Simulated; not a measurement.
# V4Fe2O8, PBE +U: a self-consistent calculation at fixed positions

Program: an electronic-structure code (development build), plane waves with its own PAW datasets. The cell is a crystal's, with a point defect. It was generated, and needn't be a real material.

## Input

Lengths are in Å, energies in eV and positions fractional. Keys for the starting density, mixing and convergence are left out.

```yaml
crystal:
  lattice:
    - [0.076553, 3.990631, 4.027781]
    - [4.262018, 0.012613, 4.091721]
    - [4.25898, 4.051534, 0.01565]
  atoms:
    - { symbol: V, position: [0.001285, 0.009009, 0.010185] }
    - { symbol: Fe, position: [0.244521, 0.256153, 0.245146] }
    - { symbol: V, position: [0.628414, 0.626485, 0.612806] }
    - { symbol: Fe, position: [0.150789, 0.592175, 0.632573] }
    - { symbol: V, position: [0.642185, 0.612944, 0.135928] }
    - { symbol: V, position: [0.622098, 0.122745, 0.639918] }
    - { symbol: O, position: [0.376693, 0.415044, 0.374918] }
    - { symbol: O, position: [0.42587, 0.87763, 0.837256] }
    - { symbol: O, position: [0.392175, 0.410841, 0.839538] }
    - { symbol: O, position: [0.861894, 0.417574, 0.868097] }
    - { symbol: O, position: [0.825021, 0.418195, 0.394873] }
    - { symbol: O, position: [0.892804, 0.847956, 0.843589] }
    - { symbol: O, position: [0.395061, 0.84689, 0.358329] }
    - { symbol: O, position: [0.857822, 0.860995, 0.430111] }
  symmetry: { detect: false, time_reversal: true }
kpoints:
  mp_grid: { grid: [4, 4, 4], shift: [0.5, 0.0, 0.0] }
magnetization:
  spin_polarized: true
scf:
  occupations: { method: fermi_dirac, width: 0.0354 }
  lower_state_search: "off"
hamiltonian:
  pseudopotentials: { kind: paw }
  xc: pbe
  hubbard:
    projectors: all-electron-ortho-atomic
    sites:
      - { species: Fe, l: d, u_eff: 1.51 }
      - { species: V, l: d, u_eff: 2.22 }
basis:
  ecutwfc: 420
```

## Result

- Free energy: -25145.4049 eV per cell, -1796.1004 eV per atom (its zero depends on the PAW datasets)
- Energy extrapolated to zero smearing: -25145.4048 eV per cell
- Valence electrons: 132
- k-points at the start of the run: 32
- Spin: collinear
- Total spin moment of the cell: about 4.0 μB

Electrons near each atom are the smooth valence density's integral over a sphere (radii in Å: V 1.40, Fe 1.40, O 0.95). The spheres may overlap, only waves up to 11 Å⁻¹ are summed, and the values aren't ionic charges. The spin moments are the program's own, from other spheres that don't overlap.

| Atom | Electrons | Spin moment, μB |
|---|---|---|
| V 1 | 12.40 | 1.73 |
| Fe 2 | 15.88 | -3.03 |
| V 3 | 13.82 | 1.29 |
| Fe 4 | 17.14 | -0.22 |
| V 5 | 13.63 | 1.33 |
| V 6 | 13.32 | 1.44 |
| O 7 | 5.83 | -0.08 |
| O 8 | 5.87 | -0.01 |
| O 9 | 5.89 | -0.07 |
| O 10 | 5.84 | -0.03 |
| O 11 | 5.95 | -0.03 |
| O 12 | 5.80 | -0.04 |
| O 13 | 5.81 | -0.02 |
| O 14 | 5.82 | -0.04 |

Long-wave Fourier components of the smooth valence density, as the integral over the cell of the density times exp(-iG·r), in electrons:

| h k l | d, Å | Re | Im |
|---|---|---|---|
| 1 1 1 | 4.764 | -12.0 | -6.54 |
| 0 1 0 | 4.747 | -14.4 | 6.15 |
| 0 0 1 | 4.744 | -10.2 | 6.90 |
| 1 0 0 | 4.650 | -6.11 | 1.80 |
| 0 1 1 | 4.221 | -0.48 | -4.68 |
| 1 1 0 | 4.051 | -5.18 | 2.37 |
| 1 0 1 | 4.014 | 0.12 | 1.53 |
| 1 2 1 | 2.952 | 23.2 | -2.63 |
| 1 1 2 | 2.935 | 23.2 | -1.16 |
| 1 0 -1 | 2.895 | 17.6 | -0.08 |
| 1 -1 0 | 2.883 | 17.6 | 2.73 |
| 0 1 -1 | 2.869 | 22.6 | -2.50 |
| 2 1 1 | 2.834 | 16.4 | -0.73 |
| 1 2 2 | 2.547 | 12.7 | -19.9 |

This state isn't known to be the ground state.
